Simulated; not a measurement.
# Lu2ClO4H4, PBE: a self-consistent calculation at fixed positions

Program: an electronic-structure code (development build), plane waves with its own PAW datasets. The cell is a crystal's, with a point defect. It was generated, and needn't be a real material.

## Input

Lengths are in Å, energies in eV and positions fractional. Keys for the starting density, mixing and convergence are left out.

```yaml
crystal:
  lattice:
    - [6.071953, -0.000788, 0.071863]
    - [-0.000448, 3.576247, 0.102443]
    - [-1.582253, 0.184807, 6.413149]
  atoms:
    - { symbol: Lu, position: [0.276497, 0.256442, 0.099959] }
    - { symbol: Lu, position: [0.730156, 0.758014, 0.931222] }
    - { symbol: Cl, position: [0.232313, 0.720148, 0.426236] }
    - { symbol: O, position: [0.104085, 0.739152, 0.923496] }
    - { symbol: O, position: [0.897509, 0.272183, 0.108392] }
    - { symbol: H, position: [0.134696, 0.765477, 0.770673] }
    - { symbol: H, position: [0.873467, 0.249558, 0.252453] }
    - { symbol: O, position: [0.558072, 0.761273, 0.160886] }
    - { symbol: O, position: [0.448505, 0.240321, 0.836743] }
    - { symbol: H, position: [0.635803, 0.761351, 0.306058] }
    - { symbol: H, position: [0.34655, 0.254597, 0.680407] }
kpoints:
  mp_grid: { grid: [3, 5, 3], shift: [0.5, 0.5, 0.0] }
magnetization:
  spin_polarized: false
scf:
  occupations: { method: fermi_dirac }
  lower_state_search: "off"
hamiltonian:
  pseudopotentials: { kind: paw }
  xc: pbe
basis:
  ecutwfc: 420
```

## Result

- Free energy: -32887.2432 eV per cell, -2989.7494 eV per atom (its zero depends on the PAW datasets)
- Energy extrapolated to zero smearing: -32887.2142 eV per cell
- Valence electrons: 85
- k-points at the start of the run: 23
- Spin: not polarised

Electrons near each atom are the smooth valence density's integral over a sphere (radii in Å: Lu 1.40, Cl 1.28, O 0.95, H 0.66). The spheres may overlap, only waves up to 11 Å⁻¹ are summed, and the values aren't ionic charges.

| Atom | Electrons |
|---|---|
| Lu 1 | 22.95 |
| Lu 2 | 23.09 |
| Cl 3 | 6.24 |
| O 4 | 5.84 |
| O 5 | 5.91 |
| H 6 | 0.82 |
| H 7 | 0.98 |
| O 8 | 5.94 |
| O 9 | 5.79 |
| H 10 | 1.04 |
| H 11 | 0.80 |

Long-wave Fourier components of the smooth valence density, as its integral over the cell times exp(-iG·r), in electrons:

| h k l | d, Å | Re | Im |
|---|---|---|---|
| 0 0 1 | 6.423 | 47.9 | -7.41 |
| 1 0 0 | 5.912 | -7.26 | -5.56 |
| 1 0 -1 | 4.949 | 11.1 | 6.85 |
| 1 0 1 | 3.926 | -16.7 | 5.75 |
| 0 1 0 | 3.572 | -0.93 | 4.31 |
| 0 0 2 | 3.212 | 17.2 | -1.09 |
| 0 1 1 | 3.200 | -12.9 | 0.45 |
| 1 0 -2 | 3.139 | 23.8 | 1.77 |
| 1 1 0 | 3.075 | -29.9 | 3.17 |
| 0 1 -1 | 3.048 | 13.4 | -2.05 |
| 1 -1 0 | 3.039 | 26.9 | 0.98 |
| 2 0 0 | 2.956 | -27.0 | 0.31 |
| 2 0 -1 | 2.954 | -23.9 | -3.33 |
| 1 -1 -1 | 2.943 | 18.0 | 0.97 |

This state isn't known to be the ground state.
